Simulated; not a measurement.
# Cu10As4, r2SCAN: a self-consistent calculation at fixed positions

Program: an electronic-structure code (development build), plane waves with its own PAW datasets. The cell matches entry 9012384 of the Crystallography Open Database, at 1.026 times its volume per atom.

## Input

Lengths are in Å, energies in eV and positions fractional. Keys for the starting density, mixing and convergence are left out.

```yaml
crystal:
  lattice:
    - [0.0, 0.0, 5.538174]
    - [6.02835, 0.0, 0.0]
    - [3.014175, 5.83823, -2.769087]
  atoms:
    - { symbol: Cu, position: [0.409, 0.926, 0.818] }
    - { symbol: Cu, position: [0.591, 0.074, 0.182] }
    - { symbol: Cu, position: [0.091, 0.744, 0.182] }
    - { symbol: Cu, position: [0.909, 0.256, 0.818] }
    - { symbol: Cu, position: [0.514, 0.736, 0.528] }
    - { symbol: Cu, position: [0.986, 0.264, 0.472] }
    - { symbol: Cu, position: [0.486, 0.264, 0.472] }
    - { symbol: Cu, position: [0.014, 0.736, 0.528] }
    - { symbol: Cu, position: [0.25, 0.5, 0.0] }
    - { symbol: Cu, position: [0.75, 0.5, 0.0] }
    - { symbol: As, position: [0.118, 0.12, 0.236] }
    - { symbol: As, position: [0.882, 0.88, 0.764] }
    - { symbol: As, position: [0.382, 0.356, 0.764] }
    - { symbol: As, position: [0.618, 0.644, 0.236] }
kpoints:
  mp_grid: { grid: [4, 4, 3], shift: [0.5, 0.0, 0.5] }
magnetization:
  spin_polarized: false
scf:
  occupations: { method: fermi_dirac, width: 0.0194 }
  lower_state_search: "off"
hamiltonian:
  pseudopotentials: { kind: paw }
  xc: r2scan
basis:
  ecutwfc: 500
```

## Result

- Free energy: -85769.8569 eV per cell, -6126.4184 eV per atom (its zero depends on the PAW datasets)
- Energy extrapolated to zero smearing: -85769.8544 eV per cell
- Valence electrons: 250
- k-points at the start of the run: 24
- Spin: not polarised

Electrons near each atom are the smooth valence density's integral over a sphere (radii in Å: Cu 1.40, As 1.40). The spheres may overlap, only waves up to 11 Å⁻¹ are summed, and the values aren't ionic charges.

| Atom | Electrons |
|---|---|
| Cu 1 | 18.54 |
| Cu 2 | 18.54 |
| Cu 3 | 18.54 |
| Cu 4 | 18.54 |
| Cu 5 | 18.60 |
| Cu 6 | 18.60 |
| Cu 7 | 18.60 |
| Cu 8 | 18.60 |
| Cu 9 | 18.79 |
| Cu 10 | 18.79 |
| As 11 | 14.38 |
| As 12 | 14.38 |
| As 13 | 14.38 |
| As 14 | 14.38 |

Long-wave Fourier components of the smooth valence density, as its integral over the cell times exp(-iG·r), in electrons:

| h k l | d, Å | Re | Im |
|---|---|---|---|
| 0 0 1 | 5.838 | -0.26 | 0.00 |
| 0 1 0 | 5.357 | -8.15 | 0.00 |
| 0 1 1 | 5.357 | -8.15 | 0.00 |
| 1 1 1 | 3.343 | 5.08 | 0.00 |
| 1 1 -1 | 3.343 | -5.08 | 0.00 |
| 1 -1 0 | 3.343 | -5.08 | 0.00 |
| 1 -1 -2 | 3.343 | 5.08 | 0.00 |
| 0 1 2 | 3.270 | -20.8 | 0.00 |
| 0 1 -1 | 3.270 | -20.8 | 0.00 |
| 0 2 1 | 3.014 | 19.7 | 0.00 |
| 0 0 2 | 2.919 | 6.23 | 0.00 |
| 2 0 -1 | 2.769 | 10.0 | 0.00 |
| 0 2 0 | 2.678 | -41.0 | 0.00 |
| 0 2 2 | 2.678 | -41.0 | 0.00 |

This state isn't known to be the ground state.
